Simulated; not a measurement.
# Au6Ge2, PBE: a self-consistent calculation at fixed positions

Program: an electronic-structure code (development build), plane waves with its own PAW datasets. The cell is a known structure type with other elements put in, then strained and with its atoms displaced. It was generated, and needn't be a real material.

## Input

Lengths are in Å, energies in eV and positions fractional. Keys for the starting density, mixing and convergence are left out.

```yaml
crystal:
  lattice:
    - [1.746107, 3.069414, 0.002012]
    - [-1.79148, 3.09561, 0.05191]
    - [-0.187401, 0.11692, 13.462307]
  atoms:
    - { symbol: Au, position: [0.377727, 0.351881, 0.097814] }
    - { symbol: Au, position: [0.683097, 0.66111, 0.5766] }
    - { symbol: Au, position: [0.29244, 0.348462, 0.414127] }
    - { symbol: Au, position: [0.703565, 0.641136, 0.915594] }
    - { symbol: Au, position: [0.309598, 0.382482, 0.258864] }
    - { symbol: Au, position: [0.665501, 0.682538, 0.744032] }
    - { symbol: Ge, position: [0.026572, 0.001591, 0.988296] }
    - { symbol: Ge, position: [0.984198, 0.984277, 0.508081] }
kpoints:
  mp_grid: { grid: [6, 6, 2], shift: [0.5, 0.5, 0.5] }
magnetization:
  spin_polarized: false
scf:
  occupations: { method: fermi_dirac }
  lower_state_search: "off"
hamiltonian:
  pseudopotentials: { kind: paw }
  xc: pbe
basis:
  ecutwfc: 420
```

## Result

- Free energy: -87472.1830 eV per cell, -10934.0229 eV per atom (its zero depends on the PAW datasets)
- Energy extrapolated to zero smearing: -87472.1287 eV per cell
- Valence electrons: 142
- k-points at the start of the run: 36
- Spin: not polarised

Electrons near each atom are the smooth valence density's integral over a sphere (radii in Å: Au 1.40, Ge 1.40). The spheres may overlap, only waves up to 11 Å⁻¹ are summed, and the values aren't ionic charges.

| Atom | Electrons |
|---|---|
| Au 1 | 18.37 |
| Au 2 | 18.69 |
| Au 3 | 18.71 |
| Au 4 | 18.53 |
| Au 5 | 18.73 |
| Au 6 | 18.24 |
| Ge 7 | 13.99 |
| Ge 8 | 14.37 |

Long-wave Fourier components of the smooth valence density, as its integral over the cell times exp(-iG·r), in electrons:

| h k l | d, Å | Re | Im |
|---|---|---|---|
| 0 0 1 | 13.457 | -2.93 | -0.54 |
| 0 0 2 | 6.728 | 22.9 | 1.03 |
| 0 0 3 | 4.486 | -1.46 | 4.53 |
| 0 0 4 | 3.364 | 17.2 | 1.45 |
| 0 1 0 | 3.087 | -22.2 | 3.81 |
| 1 1 0 | 3.082 | -14.4 | 2.91 |
| 1 0 0 | 3.048 | -10.9 | 1.05 |
| 0 1 1 | 3.030 | -38.4 | 4.49 |
| 1 1 1 | 3.015 | 47.1 | -5.01 |
| 1 1 -1 | 2.993 | -35.3 | 1.18 |
| 0 1 -1 | 2.987 | 37.7 | -7.40 |
| 1 0 -1 | 2.983 | 39.1 | -1.17 |
| 1 0 1 | 2.963 | -43.9 | 2.94 |
| 0 1 2 | 2.841 | 20.6 | -0.39 |

This state isn't known to be the ground state.
